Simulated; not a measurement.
# Mg2Se2, r2SCAN: a self-consistent calculation at fixed positions

Program: an electronic-structure code (development build), plane waves with its own PAW datasets. The cell is a known structure type with other elements put in, then strained and with its atoms displaced. It was generated, and needn't be a real material.

## Input

Lengths are in Å, energies in eV and positions fractional. Keys for the starting density, mixing and convergence are left out.

```yaml
crystal:
  lattice:
    - [2.057361, 3.558425, -0.002027]
    - [-2.060345, 3.560148, 0.004887]
    - [-0.011273, 0.002693, 6.65798]
  atoms:
    - { symbol: Mg, position: [0.315675, 0.376113, 0.035289] }
    - { symbol: Mg, position: [0.713919, 0.570991, 0.466189] }
    - { symbol: Se, position: [0.252585, 0.393774, 0.416481] }
    - { symbol: Se, position: [0.598154, 0.599954, 0.887364] }
kpoints:
  mp_grid: { grid: [5, 5, 3], shift: [0.5, 0.0, 0.0] }
magnetization:
  spin_polarized: false
scf:
  occupations: { method: fermi_dirac }
  lower_state_search: "off"
hamiltonian:
  pseudopotentials: { kind: paw }
  xc: r2scan
basis:
  ecutwfc: 500
```

## Result

- Free energy: -14811.3676 eV per cell, -3702.8419 eV per atom (its zero depends on the PAW datasets)
- Energy extrapolated to zero smearing: -14811.3676 eV per cell
- Valence electrons: 52
- k-points at the start of the run: 38
- Spin: not polarised

Electrons near each atom are the smooth valence density's integral over a sphere (radii in Å: Mg 1.40, Se 1.40). The spheres may overlap, only waves up to 11 Å⁻¹ are summed, and the values aren't ionic charges.

| Atom | Electrons |
|---|---|
| Mg 1 | 9.35 |
| Mg 2 | 9.55 |
| Se 3 | 15.47 |
| Se 4 | 15.28 |

Long-wave Fourier components of the smooth valence density, as its integral over the cell times exp(-iG·r), in electrons:

| h k l | d, Å | Re | Im |
|---|---|---|---|
| 0 0 1 | 6.658 | -1.49 | -1.59 |
| 0 1 0 | 3.566 | -31.7 | -2.44 |
| 1 0 0 | 3.563 | -14.8 | -4.76 |
| 1 1 0 | 3.559 | -7.76 | -2.14 |
| 0 0 2 | 3.329 | 21.0 | 21.7 |
| 0 1 1 | 3.148 | -6.21 | 4.23 |
| 1 0 -1 | 3.145 | 1.75 | 6.49 |
| 1 1 1 | 3.140 | 19.3 | 4.18 |
| 0 1 -1 | 3.139 | 10.4 | 2.08 |
| 1 0 1 | 3.138 | -18.1 | -3.42 |
| 1 1 -1 | 3.138 | -3.65 | -9.29 |
| 0 1 2 | 2.437 | -17.8 | -17.9 |
| 1 0 -2 | 2.436 | -2.63 | 3.70 |
| 1 1 2 | 2.432 | 1.72 | 0.46 |

This state isn't known to be the ground state.
